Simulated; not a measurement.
# Zr2Al4C5, a composed functional: a self-consistent calculation at fixed positions

Program: an electronic-structure code (development build), plane waves with its own PAW datasets. The cell matches entry 1528898 of the Crystallography Open Database, at 0.990 times its volume per atom.

## Input

Lengths are in Å, energies in eV and positions fractional. Keys for the starting density, mixing and convergence are left out.

```yaml
crystal:
  lattice:
    - [3.310727, 0.0, 0.0]
    - [-1.655364, 2.867184, 0.0]
    - [-1.655364, 0.955728, 13.604293]
  atoms:
    - { symbol: Zr, position: [0.6298, 0.3702, 0.8894] }
    - { symbol: Al, position: [0.1752, 0.8248, 0.5256] }
    - { symbol: Al, position: [0.352, 0.648, 0.056] }
    - { symbol: C, position: [0.0, 0.0, 0.0] }
    - { symbol: C, position: [0.266, 0.734, 0.798] }
    - { symbol: Al, position: [0.0696, 0.9304, 0.2088] }
    - { symbol: Zr, position: [0.8984, 0.1016, 0.6952] }
    - { symbol: C, position: [0.5303, 0.4697, 0.5909] }
    - { symbol: C, position: [0.3993, 0.6007, 0.1979] }
    - { symbol: Al, position: [0.4502, 0.5498, 0.3506] }
    - { symbol: C, position: [0.1283, 0.8717, 0.3849] }
kpoints:
  mp_grid: { grid: [6, 6, 2], shift: [0.0, 0.0, 0.0] }
magnetization:
  spin_polarized: false
scf:
  occupations: { method: fermi_dirac }
  lower_state_search: "off"
hamiltonian:
  pseudopotentials: { kind: paw }
  xc: { exchange: r2scan, correlation: pbesol }
basis:
  ecutwfc: 500
```

## Result

- Free energy: -11843.2200 eV per cell, -1076.6564 eV per atom (its zero depends on the PAW datasets)
- Energy extrapolated to zero smearing: -11843.1870 eV per cell
- Valence electrons: 56
- k-points at the start of the run: 26
- Spin: not polarised

Electrons near each atom are the smooth valence density's integral over a sphere (radii in Å: Zr 1.40, Al 1.40, C 1.06). The spheres may overlap, only waves up to 11 Å⁻¹ are summed, and the values aren't ionic charges.

| Atom | Electrons |
|---|---|
| Zr 1 | 10.26 |
| Al 2 | 2.79 |
| Al 3 | 2.99 |
| C 4 | 3.99 |
| C 5 | 3.97 |
| Al 6 | 3.13 |
| Zr 7 | 10.19 |
| C 8 | 3.95 |
| C 9 | 4.29 |
| Al 10 | 3.06 |
| C 11 | 4.12 |

Long-wave Fourier components of the smooth valence density, as its integral over the cell times exp(-iG·r), in electrons:

| h k l | d, Å | Re | Im |
|---|---|---|---|
| 0 0 1 | 13.604 | 3.99 | 12.3 |
| 0 0 2 | 6.802 | -5.19 | 2.66 |
| 0 0 3 | 4.535 | 3.18 | 3.32 |
| 0 0 4 | 3.401 | -4.66 | 6.89 |
| 0 1 0 | 2.860 | 0.06 | -1.21 |
| 1 0 0 | 2.860 | 0.06 | 1.21 |
| 1 -1 -1 | 2.860 | 0.06 | -1.21 |
| 0 1 1 | 2.839 | 4.44 | -0.71 |
| 1 0 -1 | 2.839 | 4.44 | 0.71 |
| 1 -1 0 | 2.839 | 4.44 | -0.71 |
| 0 1 -1 | 2.760 | -8.32 | -2.81 |
| 1 0 1 | 2.760 | -8.32 | 2.81 |
| 1 -1 -2 | 2.760 | -8.32 | -2.81 |
| 0 0 5 | 2.721 | 1.12 | -0.37 |

This state isn't known to be the ground state.
